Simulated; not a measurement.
# MoHfO3, HSE06: a self-consistent calculation at fixed positions

Program: an electronic-structure code (development build), plane waves with its own PAW datasets. The cell is a known structure type with other elements put in, at an estimated volume. It was generated, and needn't be a real material.

## Input

Lengths are in Å, energies in eV and positions fractional. Keys for the starting density, mixing and convergence are left out.

```yaml
crystal:
  lattice:
    - [3.748124, 0.0, 0.0]
    - [0.0, 3.748124, 0.0]
    - [0.0, 0.0, 3.748124]
  atoms:
    - { symbol: Mo, position: [0.0, 0.0, 0.0], spin: 2.0 }
    - { symbol: Hf, position: [0.5, 0.5, 0.5] }
    - { symbol: O, position: [0.5, 0.5, 0.0] }
    - { symbol: O, position: [0.0, 0.5, 0.5] }
    - { symbol: O, position: [0.5, 0.0, 0.5] }
kpoints:
  mp_grid: { grid: [3, 3, 3], shift: [0, 0, 0] }
magnetization:
  spin_polarized: true
scf:
  occupations: { method: fermi_dirac }
hamiltonian:
  pseudopotentials: { kind: paw }
  xc: hse06
basis:
  ecutwfc: 420
```

## Result

The hybrid ran on the mesh above. Its free energy and density were then corrected to a 5×5×5 mesh, by adding the change that a PBE run showed between the two meshes.

- Free energy: -22379.3798 eV per cell, -4475.8760 eV per atom (its zero depends on the PAW datasets)
- Valence electrons: 58
- Spin: collinear
- Total spin moment of the cell: about 4.0 μB

Electrons near each atom are the smooth valence density's integral over a sphere (radii in Å: Mo 1.40, Hf 1.40, O 0.95). The spheres may overlap, only waves up to 11 Å⁻¹ are summed, and the values aren't ionic charges. The spin moments are the program's own, from other spheres that don't overlap.

| Atom | Electrons | Spin moment, μB |
|---|---|---|
| Mo 1 | 12.13 | 3.05 |
| Hf 2 | 26.31 | 0.00 |
| O 3 | 6.01 | 0.06 |
| O 4 | 6.01 | 0.06 |
| O 5 | 6.01 | 0.06 |

Long-wave Fourier components of the smooth valence density, as its integral over the cell times exp(-iG·r), in electrons:

| h k l | d, Å | Re | Im |
|---|---|---|---|
| 0 0 1 | 3.748 | -15.5 | 0.00 |
| 0 1 0 | 3.748 | -15.5 | 0.00 |
| 1 0 0 | 3.748 | -15.5 | 0.00 |
| 0 1 1 | 2.650 | 18.5 | 0.00 |
| 0 1 -1 | 2.650 | 18.7 | 0.00 |
| 1 0 1 | 2.650 | 18.5 | 0.00 |
| 1 0 -1 | 2.650 | 18.7 | 0.00 |
| 1 1 0 | 2.650 | 18.7 | 0.00 |
| 1 -1 0 | 2.650 | 18.5 | 0.00 |
| 1 1 1 | 2.164 | 2.02 | 0.00 |
| 1 1 -1 | 2.164 | 2.19 | 0.00 |
| 1 -1 1 | 2.164 | 2.02 | 0.00 |
| 1 -1 -1 | 2.164 | 2.02 | 0.00 |
| 0 0 2 | 1.874 | 23.8 | 0.00 |

This state isn't known to be the ground state.
